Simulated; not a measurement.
# Si2Al2Sr3, a composed functional: a self-consistent calculation at fixed positions

Program: an electronic-structure code (development build), plane waves with its own PAW datasets. The cell is disordered. It was generated, and needn't be a real material.

## Input

Lengths are in Å, energies in eV and positions fractional. Keys for the starting density, mixing and convergence are left out.

```yaml
crystal:
  lattice:
    - [6.005481, 0.701779, 1.317368]
    - [0.903331, 6.357727, -0.238342]
    - [-0.075699, 0.10722, 5.417952]
  atoms:
    - { symbol: Si, position: [0.802524, 0.438861, 0.614764] }
    - { symbol: Si, position: [0.419012, 0.361933, 0.600041] }
    - { symbol: Al, position: [0.477216, 0.620952, 0.050434] }
    - { symbol: Al, position: [0.958934, 0.958137, 0.45857] }
    - { symbol: Sr, position: [0.989534, 0.556944, 0.071425] }
    - { symbol: Sr, position: [0.707572, 0.123688, 0.021701] }
    - { symbol: Sr, position: [0.455077, 0.874406, 0.561656] }
kpoints:
  mp_grid: { grid: [3, 3, 4], shift: [0.0, 0.5, 0.0] }
magnetization:
  spin_polarized: false
scf:
  occupations: { method: gaussian, width: 0.0222 }
hamiltonian:
  pseudopotentials: { kind: paw }
  xc:
    exchange: { pbe: { weight: 1.0, kappa: 0.601, mu: 0.2284 } }
    correlation: { pbe: 1.0 }
basis:
  ecutwfc: 420
```

## Result

- Free energy: -12977.8491 eV per cell, -1853.9784 eV per atom (its zero depends on the PAW datasets)
- Energy extrapolated to zero smearing: -12977.8487 eV per cell
- Valence electrons: 44
- k-points at the start of the run: 19
- Spin: not polarised

Electrons near each atom are the smooth valence density's integral over a sphere (radii in Å: Si 1.40, Al 1.40, Sr 1.40). The spheres may overlap, only waves up to 11 Å⁻¹ are summed, and the values aren't ionic charges.

| Atom | Electrons |
|---|---|
| Si 1 | 3.13 |
| Si 2 | 3.02 |
| Al 3 | 1.91 |
| Al 4 | 1.84 |
| Sr 5 | 8.10 |
| Sr 6 | 8.10 |
| Sr 7 | 8.11 |

Long-wave Fourier components of the smooth valence density, as its integral over the cell times exp(-iG·r), in electrons:

| h k l | d, Å | Re | Im |
|---|---|---|---|
| 0 1 0 | 6.221 | -0.51 | 1.42 |
| 1 0 0 | 5.869 | -3.38 | 7.44 |
| 0 0 1 | 5.295 | 2.77 | 0.98 |
| 1 1 0 | 4.928 | -3.30 | 1.83 |
| 1 0 1 | 4.427 | 9.51 | 1.54 |
| 0 1 -1 | 4.182 | -5.12 | -5.58 |
| 0 1 1 | 3.897 | -3.76 | -2.51 |
| 1 1 1 | 3.848 | 3.57 | 11.0 |
| 1 -1 0 | 3.819 | -13.3 | 2.13 |
| 1 0 -1 | 3.572 | 6.53 | 10.7 |
| 1 1 -1 | 3.406 | -3.09 | 8.56 |
| 1 -1 1 | 3.406 | -5.55 | 0.80 |
| 0 2 0 | 3.111 | 4.83 | -1.46 |
| 1 2 0 | 3.086 | 10.4 | -4.99 |

This state isn't known to be the ground state.
